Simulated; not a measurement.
# Pt4Dy2, PBE: a self-consistent calculation at fixed positions

Program: an electronic-structure code (development build), plane waves with its own PAW datasets. The cell is strained, with displaced atoms. It was generated, and needn't be a real material.

## Input

Lengths are in Å, energies in eV and positions fractional. Keys for the starting density, mixing and convergence are left out.

```yaml
crystal:
  lattice:
    - [0.089778, 3.691241, 3.802037]
    - [3.977838, -0.021609, 3.913424]
    - [3.950125, 3.774915, 0.006104]
  atoms:
    - { symbol: Pt, position: [0.609551, 0.599946, 0.635165], spin: 2.03 }
    - { symbol: Pt, position: [0.129807, 0.635055, 0.622867], spin: 2.03 }
    - { symbol: Pt, position: [0.599935, 0.625668, 0.111844], spin: 2.03 }
    - { symbol: Pt, position: [0.609082, 0.132452, 0.625525], spin: 2.03 }
    - { symbol: Dy, position: [0.020369, 0.978366, 0.983218], spin: 2.03 }
    - { symbol: Dy, position: [0.252568, 0.243947, 0.271194], spin: 2.03 }
kpoints:
  mp_grid: { grid: [4, 4, 4], shift: [0.0, 0.5, 0.0] }
magnetization:
  spin_polarized: true
scf:
  occupations: { method: fermi_dirac }
  lower_state_search: "off"
hamiltonian:
  pseudopotentials: { kind: paw }
  xc: pbe
basis:
  ecutwfc: 420
```

## Result

- Free energy: -71308.7843 eV per cell, -11884.7974 eV per atom (its zero depends on the PAW datasets)
- Valence electrons: 112
- Spin: collinear
- Total spin moment of the cell: about 9.5 μB

Electrons near each atom are the smooth valence density's integral over a sphere (radii in Å: Pt 1.40, Dy 1.40). The spheres may overlap, only waves up to 11 Å⁻¹ are summed, and the values aren't ionic charges. The spin moments are the program's own, from other spheres that don't overlap.

| Atom | Electrons | Spin moment, μB |
|---|---|---|
| Pt 1 | 17.17 | 0.02 |
| Pt 2 | 17.18 | 0.02 |
| Pt 3 | 17.11 | 0.02 |
| Pt 4 | 17.11 | 0.02 |
| Dy 5 | 17.87 | 4.64 |
| Dy 6 | 17.86 | 4.64 |

Long-wave Fourier components of the smooth valence density, as its integral over the cell times exp(-iG·r), in electrons:

| h k l | d, Å | Re | Im |
|---|---|---|---|
| 0 1 0 | 4.491 | -5.15 | 5.04 |
| 1 1 1 | 4.455 | -2.40 | -2.70 |
| 0 0 1 | 4.452 | -5.18 | 7.54 |
| 1 0 0 | 4.321 | -8.24 | -1.72 |
| 0 1 1 | 3.917 | -0.17 | 4.99 |
| 1 1 0 | 3.852 | 5.85 | 0.29 |
| 1 0 1 | 3.742 | -1.05 | 1.52 |
| 1 2 1 | 2.790 | 23.6 | -0.55 |
| 1 1 2 | 2.729 | 23.2 | -4.85 |
| 0 1 -1 | 2.723 | 22.8 | 5.03 |
| 1 0 -1 | 2.706 | 22.6 | 0.90 |
| 1 -1 0 | 2.683 | 22.5 | -4.42 |
| 2 1 1 | 2.647 | 22.2 | 1.81 |
| 1 2 2 | 2.373 | 23.1 | -13.6 |

This state isn't known to be the ground state. An open f shell has many self-consistent states, and a run often ends in a higher one.
